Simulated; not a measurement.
# Sn2La2Ag2, a composed functional: a self-consistent calculation at fixed positions

Program: an electronic-structure code (development build), plane waves with its own PAW datasets. The cell is a known structure type with other elements put in, at an estimated volume. It was generated, and needn't be a real material.

## Input

Lengths are in Å, energies in eV and positions fractional. Keys for the starting density, mixing and convergence are left out.

```yaml
crystal:
  lattice:
    - [4.848092, 0.0, 0.0]
    - [-2.424046, 4.198573, 0.0]
    - [0.0, 0.0, 7.564488]
  atoms:
    - { symbol: Sn, position: [0.3333, 0.6667, 0.279] }
    - { symbol: Sn, position: [0.6666, 0.3333, 0.779] }
    - { symbol: La, position: [0.0, 0.0, 0.0] }
    - { symbol: La, position: [0.0, 0.0, 0.5] }
    - { symbol: Ag, position: [0.3333, 0.6667, 0.685] }
    - { symbol: Ag, position: [0.6666, 0.3333, 0.185] }
kpoints:
  mp_grid: { grid: [3, 3, 1], shift: [0, 0, 0] }
magnetization:
  spin_polarized: false
scf:
  occupations: { method: gaussian, width: 0.1281 }
hamiltonian:
  pseudopotentials: { kind: paw }
  xc: { exchange: pbe, correlation: pbe, exx: { coeff: 0.07 } }
basis:
  ecutwfc: 420
```

## Result

The hybrid ran on the mesh above. Its free energy and density were then corrected to a 4×4×3 mesh, by adding the change that a PBE run showed between the two meshes.

- Free energy: -39738.8508 eV per cell, -6623.1418 eV per atom (its zero depends on the PAW datasets)
- Valence electrons: 88
- k-points at the start of the run: 4
- Spin: not polarised

Electrons near each atom are the smooth valence density's integral over a sphere (radii in Å: Sn 1.40, La 1.40, Ag 1.40). The spheres may overlap, only waves up to 11 Å⁻¹ are summed, and the values aren't ionic charges.

| Atom | Electrons |
|---|---|
| Sn 1 | 12.36 |
| Sn 2 | 12.36 |
| La 3 | 8.20 |
| La 4 | 8.20 |
| Ag 5 | 18.15 |
| Ag 6 | 18.15 |

Long-wave Fourier components of the smooth valence density, as its integral over the cell times exp(-iG·r), in electrons:

| h k l | d, Å | Re | Im |
|---|---|---|---|
| 0 1 0 | 4.199 | -13.2 | 0.00 |
| 1 0 0 | 4.199 | -13.2 | -0.01 |
| 1 -1 0 | 4.199 | -13.2 | -0.01 |
| 0 0 2 | 3.782 | -27.0 | -14.3 |
| 0 1 1 | 3.671 | -6.50 | -12.9 |
| 0 1 -1 | 3.671 | 6.50 | -12.9 |
| 1 0 1 | 3.671 | 6.49 | 12.9 |
| 1 0 -1 | 3.671 | -6.50 | 12.9 |
| 1 -1 1 | 3.671 | -6.49 | -12.9 |
| 1 -1 -1 | 3.671 | 6.50 | -12.9 |
| 0 1 2 | 2.810 | 22.4 | 5.98 |
| 0 1 -2 | 2.810 | 22.4 | -5.98 |
| 1 0 2 | 2.810 | 22.4 | 5.99 |
| 1 0 -2 | 2.810 | 22.4 | -5.98 |

This state isn't known to be the ground state.
